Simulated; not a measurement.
# V4Fe2, r2SCAN: a self-consistent calculation at fixed positions

Program: an electronic-structure code (development build), plane waves with its own PAW datasets. The cell is a known structure type with other elements put in, at an estimated volume. It was generated, and needn't be a real material.

## Input

Lengths are in Å, energies in eV and positions fractional. Keys for the starting density, mixing and convergence are left out.

```yaml
crystal:
  lattice:
    - [0.0, 3.51549731, 3.51549731]
    - [3.51549731, 0.0, 3.51549731]
    - [3.51549731, 3.51549731, 0.0]
  atoms:
    - { symbol: V, position: [0.625, 0.625, 0.625] }
    - { symbol: V, position: [0.125, 0.625, 0.625] }
    - { symbol: V, position: [0.625, 0.625, 0.125] }
    - { symbol: V, position: [0.625, 0.125, 0.625] }
    - { symbol: Fe, position: [0.0, 0.0, 0.0] }
    - { symbol: Fe, position: [0.25, 0.25, 0.25] }
kpoints:
  mp_grid: { grid: [5, 5, 5], shift: [0.0, 0.0, 0.0] }
magnetization:
  spin_polarized: false
scf:
  occupations: { method: fermi_dirac }
  lower_state_search: "off"
hamiltonian:
  pseudopotentials: { kind: paw }
  xc: r2scan
basis:
  ecutwfc: 500
```

## Result

- Free energy: -20636.0315 eV per cell, -3439.3386 eV per atom (its zero depends on the PAW datasets)
- Energy extrapolated to zero smearing: -20635.8438 eV per cell
- Valence electrons: 84
- k-points at the start of the run: 10
- Spin: not polarised

Electrons near each atom are the smooth valence density's integral over a sphere (radii in Å: V 1.40, Fe 1.40). The spheres may overlap, only waves up to 11 Å⁻¹ are summed, and the values aren't ionic charges.

| Atom | Electrons |
|---|---|
| V 1 | 12.45 |
| V 2 | 12.45 |
| V 3 | 12.45 |
| V 4 | 12.45 |
| Fe 5 | 15.36 |
| Fe 6 | 15.36 |

Long-wave Fourier components of the smooth valence density, as its integral over the cell times exp(-iG·r), in electrons:

| h k l | d, Å | Re | Im |
|---|---|---|---|
| 0 1 0 | 4.059 | -0.96 | 0.96 |
| 1 0 0 | 4.059 | -0.96 | 0.96 |
| 0 0 1 | 4.059 | -0.96 | 0.96 |
| 1 1 1 | 4.059 | -0.96 | -0.96 |
| 1 -1 0 | 2.486 | 20.2 | 0.00 |
| 0 1 -1 | 2.486 | 20.2 | 0.00 |
| 1 0 -1 | 2.486 | 20.2 | 0.00 |
| 1 1 2 | 2.486 | 20.2 | 0.00 |
| 1 2 1 | 2.486 | 20.2 | 0.00 |
| 2 1 1 | 2.486 | 20.2 | 0.00 |
| 0 2 1 | 2.120 | 17.3 | 17.3 |
| 1 1 -1 | 2.120 | 17.3 | -17.3 |
| 1 2 0 | 2.120 | 17.3 | 17.3 |
| 1 -1 1 | 2.120 | 17.3 | -17.3 |

This state isn't known to be the ground state.
